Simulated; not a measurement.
# CaAu2Ge2, PBE: a self-consistent calculation at fixed positions

Program: an electronic-structure code (development build), plane waves with its own PAW datasets. The cell is strained, with displaced atoms. It was generated, and needn't be a real material.

## Input

Lengths are in Å, energies in eV and positions fractional. Keys for the starting density, mixing and convergence are left out.

```yaml
crystal:
  lattice:
    - [-0.049645, 4.369788, -0.029775]
    - [4.304749, -0.049645, 0.119455]
    - [1.989626, 2.194451, -5.101753]
  atoms:
    - { symbol: Ca, position: [0.998102, 0.981804, 0.015796] }
    - { symbol: Au, position: [0.762646, 0.288425, 0.475529] }
    - { symbol: Au, position: [0.280437, 0.748571, 0.491176] }
    - { symbol: Ge, position: [0.360873, 0.408459, 0.259525] }
    - { symbol: Ge, position: [0.638973, 0.633371, 0.753407] }
kpoints:
  mp_grid: { grid: [5, 5, 4], shift: [0.0, 0.5, 0.0] }
magnetization:
  spin_polarized: false
scf:
  occupations: { method: fermi_dirac }
  lower_state_search: "off"
hamiltonian:
  pseudopotentials: { kind: paw }
  xc: pbe
basis:
  ecutwfc: 420
```

## Result

- Free energy: -36706.7007 eV per cell, -7341.3401 eV per atom (its zero depends on the PAW datasets)
- Energy extrapolated to zero smearing: -36706.6780 eV per cell
- Valence electrons: 76
- k-points at the start of the run: 51
- Spin: not polarised

Electrons near each atom are the smooth valence density's integral over a sphere (radii in Å: Ca 1.40, Au 1.40, Ge 1.40). The spheres may overlap, only waves up to 11 Å⁻¹ are summed, and the values aren't ionic charges.

| Atom | Electrons |
|---|---|
| Ca 1 | 8.42 |
| Au 2 | 18.12 |
| Au 3 | 18.16 |
| Ge 4 | 13.52 |
| Ge 5 | 13.17 |

Long-wave Fourier components of the smooth valence density, as its integral over the cell times exp(-iG·r), in electrons:

| h k l | d, Å | Re | Im |
|---|---|---|---|
| 0 0 1 | 5.141 | -24.3 | -4.10 |
| 0 1 0 | 4.045 | -13.5 | 3.46 |
| 1 0 1 | 4.039 | -6.94 | -0.03 |
| 1 0 0 | 4.003 | -8.99 | 0.31 |
| 0 1 1 | 3.892 | -4.87 | 2.47 |
| 1 -1 0 | 3.099 | 1.24 | 2.44 |
| 1 1 1 | 3.031 | 1.35 | 0.30 |
| 0 1 -1 | 2.754 | 20.8 | -0.82 |
| 1 0 2 | 2.713 | 13.9 | -2.18 |
| 1 -1 1 | 2.712 | 28.3 | 0.96 |
| 1 0 -1 | 2.680 | 19.1 | 1.11 |
| 1 1 0 | 2.645 | 24.7 | -4.48 |
| 0 1 2 | 2.612 | 17.9 | -3.40 |
| 1 -1 -1 | 2.599 | 21.6 | -3.09 |

This state isn't known to be the ground state.
